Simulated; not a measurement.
# Ru4I4As4, PBE: a self-consistent calculation at fixed positions

Program: an electronic-structure code (development build), plane waves with its own PAW datasets. The cell is disordered. It was generated, and needn't be a real material.

## Input

Lengths are in Å, energies in eV and positions fractional. Keys for the starting density, mixing and convergence are left out.

```yaml
crystal:
  lattice:
    - [6.015582, -0.338767, 0.521738]
    - [-0.515335, 6.856449, 0.629033]
    - [1.013222, 0.871148, 7.907016]
  atoms:
    - { symbol: Ru, position: [0.748726, 0.190323, 0.187922] }
    - { symbol: Ru, position: [0.348695, 0.464718, 0.412299] }
    - { symbol: Ru, position: [0.721931, 0.649434, 0.064167] }
    - { symbol: Ru, position: [0.277487, 0.911405, 0.364312] }
    - { symbol: I, position: [0.502965, 0.328983, 0.894256] }
    - { symbol: I, position: [0.996685, 0.06454, 0.857995] }
    - { symbol: I, position: [0.863321, 0.557525, 0.414808] }
    - { symbol: I, position: [0.649252, 0.759365, 0.69131] }
    - { symbol: As, position: [0.158321, 0.504723, 0.095878] }
    - { symbol: As, position: [0.448798, 0.110655, 0.624439] }
    - { symbol: As, position: [0.374498, 0.897934, 0.977291] }
    - { symbol: As, position: [0.933648, 0.144595, 0.503983] }
kpoints:
  mp_grid: { grid: [3, 3, 3], shift: [0.0, 0.5, 0.5] }
magnetization:
  spin_polarized: false
scf:
  occupations: { method: fermi_dirac }
  lower_state_search: "off"
hamiltonian:
  pseudopotentials: { kind: paw }
  xc: pbe
basis:
  ecutwfc: 420
```

## Result

- Free energy: -72975.7532 eV per cell, -6081.3128 eV per atom (its zero depends on the PAW datasets)
- Energy extrapolated to zero smearing: -72975.4358 eV per cell
- Valence electrons: 192
- k-points at the start of the run: 14
- Spin: not polarised

Electrons near each atom are the smooth valence density's integral over a sphere (radii in Å: Ru 1.40, I 1.40, As 1.40). The spheres may overlap, only waves up to 11 Å⁻¹ are summed, and the values aren't ionic charges.

| Atom | Electrons |
|---|---|
| Ru 1 | 14.56 |
| Ru 2 | 14.60 |
| Ru 3 | 14.62 |
| Ru 4 | 14.54 |
| I 5 | 15.06 |
| I 6 | 15.04 |
| I 7 | 15.00 |
| I 8 | 15.08 |
| As 9 | 13.72 |
| As 10 | 13.80 |
| As 11 | 13.77 |
| As 12 | 13.77 |

Long-wave Fourier components of the smooth valence density, as its integral over the cell times exp(-iG·r), in electrons:

| h k l | d, Å | Re | Im |
|---|---|---|---|
| 0 0 1 | 7.658 | 1.39 | -5.85 |
| 0 1 0 | 6.686 | 4.64 | -7.10 |
| 1 0 0 | 5.837 | -14.7 | 6.41 |
| 0 1 1 | 5.694 | -0.28 | 31.2 |
| 1 0 1 | 5.274 | -13.1 | -14.6 |
| 1 -1 0 | 4.813 | 1.78 | -2.56 |
| 0 1 -1 | 4.564 | -6.29 | -20.1 |
| 1 0 -1 | 4.194 | -1.60 | 17.1 |
| 1 1 1 | 4.141 | 8.59 | -4.50 |
| 1 -1 1 | 4.140 | 0.98 | 28.4 |
| 1 1 0 | 4.073 | -0.06 | -13.7 |
| 1 -1 -1 | 4.013 | -1.77 | -28.9 |
| 0 0 2 | 3.829 | 27.1 | 11.6 |
| 0 1 2 | 3.690 | -6.47 | 2.01 |

This state isn't known to be the ground state.
